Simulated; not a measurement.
# InBr3, PBE with spin-orbit coupling: a self-consistent calculation at fixed positions

Program: an electronic-structure code (development build), plane waves with its own PAW datasets. The cell is a known structure type with other elements put in, then strained and with its atoms displaced. It was generated, and needn't be a real material.

## Input

Lengths are in Å, energies in eV and positions fractional. Keys for the starting density, mixing and convergence are left out.

```yaml
crystal:
  lattice:
    - [4.964912, -0.045191, 0.05042]
    - [-0.045191, 4.829076, -0.061288]
    - [0.05042, -0.061288, 4.919511]
  atoms:
    - { symbol: In, position: [0.008025, 0.017718, 0.98957] }
    - { symbol: Br, position: [0.073137, 0.523315, 0.485563] }
    - { symbol: Br, position: [0.447153, 0.00719, 0.512705] }
    - { symbol: Br, position: [0.512811, 0.498321, 0.010456] }
kpoints:
  mp_grid: { grid: [4, 4, 4], shift: [0.0, 0.5, 0.5] }
magnetization:
  noncollinear: true
  spin_orbit: true
scf:
  occupations: { method: fermi_dirac }
hamiltonian:
  pseudopotentials: { kind: paw_fr }
  xc: pbe
basis:
  ecutwfc: 420
```

## Result

- Free energy: -13950.4693 eV per cell, -3487.6173 eV per atom (its zero depends on the PAW datasets)
- Energy extrapolated to zero smearing: -13950.3740 eV per cell
- Valence electrons: 34
- k-points at the start of the run: 32
- Spin: spinor wavefunctions, with every site's spin moment under 0.01 μB

Electrons near each atom are the smooth valence density's integral over a sphere (radii in Å: In 1.40, Br 1.40). The spheres may overlap, only waves up to 11 Å⁻¹ are summed, and the values aren't ionic charges.

| Atom | Electrons |
|---|---|
| In 1 | 11.13 |
| Br 2 | 5.89 |
| Br 3 | 5.88 |
| Br 4 | 5.90 |

Long-wave Fourier components of the smooth valence density, as the integral over the cell of the density times exp(-iG·r), in electrons:

| h k l | d, Å | Re | Im |
|---|---|---|---|
| 1 0 0 | 4.963 | 4.85 | -3.97 |
| 0 0 1 | 4.918 | 5.17 | 0.28 |
| 0 1 0 | 4.827 | 5.05 | -0.67 |
| 1 0 1 | 3.529 | 4.98 | 2.86 |
| 1 -1 0 | 3.492 | 5.26 | -0.07 |
| 0 1 -1 | 3.489 | 4.59 | -2.73 |
| 1 0 -1 | 3.459 | 4.91 | 2.36 |
| 1 1 0 | 3.430 | 5.41 | -0.60 |
| 0 1 1 | 3.403 | 4.77 | 0.04 |
| 1 -1 1 | 2.892 | 14.8 | 0.71 |
| 1 1 -1 | 2.818 | 13.7 | -2.31 |
| 1 1 1 | 2.808 | 14.1 | -1.71 |
| 1 -1 -1 | 2.805 | 14.0 | 0.04 |
| 2 0 0 | 2.482 | 10.5 | -1.27 |

This state isn't known to be the ground state.
